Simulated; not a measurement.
# Br2Mo6Se6, PBEsol: a self-consistent calculation at fixed positions

Program: an electronic-structure code (development build), plane waves with its own PAW datasets. The cell is a known structure type with other elements put in, then strained and with its atoms displaced. It was generated, and needn't be a real material.

## Input

Lengths are in Å, energies in eV and positions fractional. Keys for the starting density, mixing and convergence are left out.

```yaml
crystal:
  lattice:
    - [6.692294, 0.17338, 0.049526]
    - [-0.34406, 6.690714, 0.050126]
    - [-0.482187, -0.520811, 6.827703]
  atoms:
    - { symbol: Br, position: [0.184306, 0.187225, 0.184914] }
    - { symbol: Br, position: [0.83182, 0.812578, 0.811792] }
    - { symbol: Mo, position: [0.212121, 0.407868, 0.534388] }
    - { symbol: Mo, position: [0.546554, 0.203194, 0.404136] }
    - { symbol: Mo, position: [0.400056, 0.551078, 0.239895] }
    - { symbol: Mo, position: [0.781238, 0.588152, 0.45929] }
    - { symbol: Mo, position: [0.460096, 0.769824, 0.603076] }
    - { symbol: Mo, position: [0.581554, 0.447389, 0.779785] }
    - { symbol: Se, position: [0.377018, 0.131182, 0.716636] }
    - { symbol: Se, position: [0.716381, 0.383433, 0.14153] }
    - { symbol: Se, position: [0.119287, 0.721554, 0.372867] }
    - { symbol: Se, position: [0.629839, 0.847543, 0.277324] }
    - { symbol: Se, position: [0.269128, 0.623222, 0.880344] }
    - { symbol: Se, position: [0.880238, 0.288523, 0.621941] }
kpoints:
  mp_grid: { grid: [3, 3, 3], shift: [0.5, 0.0, 0.5] }
magnetization:
  spin_polarized: false
scf:
  occupations: { method: fermi_dirac }
  lower_state_search: "off"
hamiltonian:
  pseudopotentials: { kind: paw }
  xc: pbesol
basis:
  ecutwfc: 420
```

## Result

- Free energy: -67409.3658 eV per cell, -4814.9547 eV per atom (its zero depends on the PAW datasets)
- Energy extrapolated to zero smearing: -67409.2564 eV per cell
- Valence electrons: 194
- k-points at the start of the run: 14
- Spin: not polarised

Electrons near each atom are the smooth valence density's integral over a sphere (radii in Å: Br 1.40, Mo 1.40, Se 1.40). The spheres may overlap, only waves up to 11 Å⁻¹ are summed, and the values aren't ionic charges.

| Atom | Electrons |
|---|---|
| Br 1 | 6.06 |
| Br 2 | 6.03 |
| Mo 3 | 12.84 |
| Mo 4 | 12.70 |
| Mo 5 | 12.90 |
| Mo 6 | 12.94 |
| Mo 7 | 12.75 |
| Mo 8 | 12.76 |
| Se 9 | 15.26 |
| Se 10 | 15.25 |
| Se 11 | 15.29 |
| Se 12 | 15.32 |
| Se 13 | 15.15 |
| Se 14 | 15.30 |

Long-wave Fourier components of the smooth valence density, as its integral over the cell times exp(-iG·r), in electrons:

| h k l | d, Å | Re | Im |
|---|---|---|---|
| 0 0 1 | 6.835 | -42.6 | -1.97 |
| 0 1 0 | 6.683 | -43.4 | 1.93 |
| 1 0 0 | 6.678 | -37.6 | -0.60 |
| 0 1 -1 | 4.946 | -14.1 | -0.36 |
| 1 0 -1 | 4.944 | -15.5 | -1.43 |
| 1 -1 0 | 4.795 | -13.2 | -0.63 |
| 1 1 0 | 4.655 | 9.29 | 0.12 |
| 0 1 1 | 4.627 | 15.1 | 2.88 |
| 1 0 1 | 4.625 | 12.5 | -1.44 |
| 1 1 -1 | 4.025 | 13.1 | 2.32 |
| 1 -1 -1 | 3.926 | 9.68 | 0.77 |
| 1 -1 1 | 3.925 | 10.1 | -1.60 |
| 1 1 1 | 3.691 | 29.0 | 1.17 |
| 0 0 2 | 3.417 | -23.8 | 1.80 |

This state isn't known to be the ground state.
